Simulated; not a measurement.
# Pt4As8, PBE: a self-consistent calculation at fixed positions

Program: an electronic-structure code (development build), plane waves with its own PAW datasets. The cell is strained, with displaced atoms. It was generated, and needn't be a real material.

## Input

Lengths are in Å, energies in eV and positions fractional. Keys for the starting density, mixing and convergence are left out.

```yaml
crystal:
  lattice:
    - [6.125735, -0.008412, 0.010517]
    - [-0.008412, 6.075834, 0.016816]
    - [0.010517, 0.016816, 6.115856]
  atoms:
    - { symbol: Pt, position: [0.997336, 0.004186, 0.011945] }
    - { symbol: Pt, position: [0.487266, 0.009819, 0.513631] }
    - { symbol: Pt, position: [0.504143, 0.492264, 0.00578] }
    - { symbol: Pt, position: [0.024684, 0.484772, 0.516384] }
    - { symbol: As, position: [0.39152, 0.378485, 0.396171] }
    - { symbol: As, position: [0.125431, 0.643279, 0.876619] }
    - { symbol: As, position: [0.855603, 0.1349, 0.625847] }
    - { symbol: As, position: [0.603809, 0.895689, 0.106978] }
    - { symbol: As, position: [0.61217, 0.617774, 0.612846] }
    - { symbol: As, position: [0.88693, 0.406125, 0.126041] }
    - { symbol: As, position: [0.108353, 0.874776, 0.373572] }
    - { symbol: As, position: [0.399464, 0.111332, 0.893421] }
kpoints:
  mp_grid: { grid: [3, 3, 3], shift: [0.5, 0.0, 0.0] }
magnetization:
  spin_polarized: false
scf:
  occupations: { method: fermi_dirac }
  lower_state_search: "off"
hamiltonian:
  pseudopotentials: { kind: paw }
  xc: pbe
basis:
  ecutwfc: 420
```

## Result

- Free energy: -88945.9444 eV per cell, -7412.1620 eV per atom (its zero depends on the PAW datasets)
- Energy extrapolated to zero smearing: -88945.9271 eV per cell
- Valence electrons: 192
- k-points at the start of the run: 14
- Spin: not polarised

Electrons near each atom are the smooth valence density's integral over a sphere (radii in Å: Pt 1.40, As 1.40). The spheres may overlap, only waves up to 11 Å⁻¹ are summed, and the values aren't ionic charges.

| Atom | Electrons |
|---|---|
| Pt 1 | 17.11 |
| Pt 2 | 17.18 |
| Pt 3 | 17.10 |
| Pt 4 | 17.17 |
| As 5 | 14.31 |
| As 6 | 14.15 |
| As 7 | 14.12 |
| As 8 | 14.23 |
| As 9 | 14.10 |
| As 10 | 14.07 |
| As 11 | 14.08 |
| As 12 | 14.35 |

Long-wave Fourier components of the smooth valence density, as its integral over the cell times exp(-iG·r), in electrons:

| h k l | d, Å | Re | Im |
|---|---|---|---|
| 1 0 0 | 6.126 | -3.89 | -1.23 |
| 0 0 1 | 6.116 | 0.44 | 1.59 |
| 0 1 0 | 6.076 | 0.22 | -1.89 |
| 1 0 1 | 4.335 | -0.85 | -0.47 |
| 0 1 1 | 4.322 | 4.65 | 3.61 |
| 1 0 -1 | 4.321 | 1.05 | 4.79 |
| 1 -1 0 | 4.320 | -6.26 | -2.49 |
| 1 1 0 | 4.308 | 1.18 | 3.87 |
| 0 1 -1 | 4.298 | 3.98 | 3.69 |
| 1 1 1 | 3.532 | 11.7 | -1.70 |
| 1 -1 -1 | 3.531 | 15.7 | 1.99 |
| 1 -1 1 | 3.526 | 9.16 | -8.17 |
| 1 1 -1 | 3.511 | 14.8 | -0.48 |
| 2 0 0 | 3.063 | 54.1 | -2.24 |

This state isn't known to be the ground state.
